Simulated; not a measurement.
# Tb2Mn2Ge2, PBE: a self-consistent calculation at fixed positions

Program: an electronic-structure code (development build), plane waves with its own PAW datasets. The cell is a known structure type with other elements put in, then strained and with its atoms displaced. It was generated, and needn't be a real material.

## Input

Lengths are in Å, energies in eV and positions fractional. Keys for the starting density, mixing and convergence are left out.

```yaml
crystal:
  lattice:
    - [4.037776, -0.040186, -0.032288]
    - [-0.040186, 4.008443, 0.022646]
    - [-0.057469, 0.040308, 7.130125]
  atoms:
    - { symbol: Tb, position: [0.006525, 0.530424, 0.670786] }
    - { symbol: Tb, position: [0.486909, 0.00689, 0.349485] }
    - { symbol: Mn, position: [0.975965, 0.976612, 0.008773] }
    - { symbol: Mn, position: [0.443288, 0.474781, 0.984331] }
    - { symbol: Ge, position: [0.991528, 0.504899, 0.191018] }
    - { symbol: Ge, position: [0.505004, 0.986394, 0.779706] }
kpoints:
  mp_grid: { grid: [5, 5, 3], shift: [0.0, 0.5, 0.5] }
magnetization:
  spin_polarized: false
scf:
  occupations: { method: fermi_dirac }
  lower_state_search: "off"
hamiltonian:
  pseudopotentials: { kind: paw }
  xc: pbe
basis:
  ecutwfc: 420
```

## Result

- Free energy: -36266.7420 eV per cell, -6044.4570 eV per atom (its zero depends on the PAW datasets)
- Energy extrapolated to zero smearing: -36265.8579 eV per cell
- Valence electrons: 96
- k-points at the start of the run: 38
- Spin: not polarised

Electrons near each atom are the smooth valence density's integral over a sphere (radii in Å: Tb 1.40, Mn 1.40, Ge 1.40). The spheres may overlap, only waves up to 11 Å⁻¹ are summed, and the values aren't ionic charges.

| Atom | Electrons |
|---|---|
| Tb 1 | 16.95 |
| Tb 2 | 16.89 |
| Mn 3 | 14.67 |
| Mn 4 | 14.66 |
| Ge 5 | 13.30 |
| Ge 6 | 13.23 |

Long-wave Fourier components of the smooth valence density, as the integral over the cell of the density times exp(-iG·r), in electrons:

| h k l | d, Å | Re | Im |
|---|---|---|---|
| 0 0 1 | 7.129 | 16.8 | 2.44 |
| 1 0 0 | 4.037 | 0.66 | -3.21 |
| 0 1 0 | 4.008 | 0.22 | 3.24 |
| 0 0 2 | 3.565 | -6.54 | -0.91 |
| 1 0 -1 | 3.537 | 3.60 | -1.17 |
| 0 1 1 | 3.510 | -6.29 | -4.00 |
| 1 0 1 | 3.489 | 4.16 | -1.10 |
| 0 1 -1 | 3.477 | -0.37 | 2.60 |
| 1 -1 0 | 2.873 | -21.1 | -0.72 |
| 1 1 0 | 2.816 | -22.3 | 9.29 |
| 1 0 -2 | 2.693 | -1.57 | 29.2 |
| 1 -1 -1 | 2.683 | 27.0 | 4.07 |
| 0 1 2 | 2.678 | 3.28 | 23.2 |
| 1 0 2 | 2.651 | 1.41 | -32.8 |

This state isn't known to be the ground state. Spin polarisation was switched off, and a magnetic state may lie much lower.
